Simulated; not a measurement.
# Pt3S4Cs2, PBE: a self-consistent calculation at fixed positions

Program: an electronic-structure code (development build), plane waves with its own PAW datasets. The cell is strained, with displaced atoms. It was generated, and needn't be a real material.

## Input

Lengths are in Å, energies in eV and positions fractional. Keys for the starting density, mixing and convergence are left out.

```yaml
crystal:
  lattice:
    - [-5.415705, 0.000107, 3.187046]
    - [5.415208, -0.00019, 3.186202]
    - [-0.000434, 6.78237, 3.186536]
  atoms:
    - { symbol: Pt, position: [0.002913, 0.008237, 0.007074] }
    - { symbol: S, position: [0.706816, 0.052644, 0.224631] }
    - { symbol: S, position: [0.270662, 0.946785, 0.773472] }
    - { symbol: S, position: [0.97616, 0.29666, 0.761503] }
    - { symbol: S, position: [0.040228, 0.714357, 0.234093] }
    - { symbol: Pt, position: [0.996615, 0.496322, 0.989863] }
    - { symbol: Pt, position: [0.493915, 0.013277, 0.002552] }
    - { symbol: Cs, position: [0.666764, 0.663336, 0.66159] }
    - { symbol: Cs, position: [0.344939, 0.340099, 0.294037] }
kpoints:
  mp_grid: { grid: [4, 4, 3], shift: [0.0, 0.0, 0.5] }
magnetization:
  spin_polarized: false
scf:
  occupations: { method: fermi_dirac }
  lower_state_search: "off"
hamiltonian:
  pseudopotentials: { kind: paw }
  xc: pbe
basis:
  ecutwfc: 420
```

## Result

- Free energy: -52525.1064 eV per cell, -5836.1229 eV per atom (its zero depends on the PAW datasets)
- Energy extrapolated to zero smearing: -52525.1046 eV per cell
- Valence electrons: 96
- k-points at the start of the run: 26
- Spin: not polarised

Electrons near each atom are the smooth valence density's integral over a sphere (radii in Å: Pt 1.40, S 1.32, Cs 1.40). The spheres may overlap, only waves up to 11 Å⁻¹ are summed, and the values aren't ionic charges.

| Atom | Electrons |
|---|---|
| Pt 1 | 17.15 |
| S 2 | 5.51 |
| S 3 | 5.44 |
| S 4 | 5.42 |
| S 5 | 5.40 |
| Pt 6 | 17.10 |
| Pt 7 | 17.03 |
| Cs 8 | 6.70 |
| Cs 9 | 6.70 |

Long-wave Fourier components of the smooth valence density, as the integral over the cell of the density times exp(-iG·r), in electrons:

| h k l | d, Å | Re | Im |
|---|---|---|---|
| 0 0 1 | 6.782 | 45.4 | -0.71 |
| 1 -1 0 | 5.415 | -11.8 | -1.90 |
| 1 0 1 | 5.092 | 15.7 | 0.01 |
| 1 0 0 | 5.092 | 15.7 | -0.89 |
| 0 1 0 | 5.091 | 14.9 | -2.20 |
| 0 1 1 | 5.091 | 15.1 | -5.26 |
| 1 -1 1 | 4.232 | -18.8 | -2.45 |
| 1 -1 -1 | 4.232 | -18.0 | 0.08 |
| 1 0 2 | 3.491 | 16.0 | 2.68 |
| 1 0 -1 | 3.491 | 15.1 | -2.75 |
| 0 1 -1 | 3.491 | 16.4 | -1.27 |
| 0 1 2 | 3.491 | 15.7 | -3.07 |
| 0 0 2 | 3.391 | 19.0 | -1.56 |
| 1 1 1 | 3.187 | 6.45 | -1.19 |

This state isn't known to be the ground state.
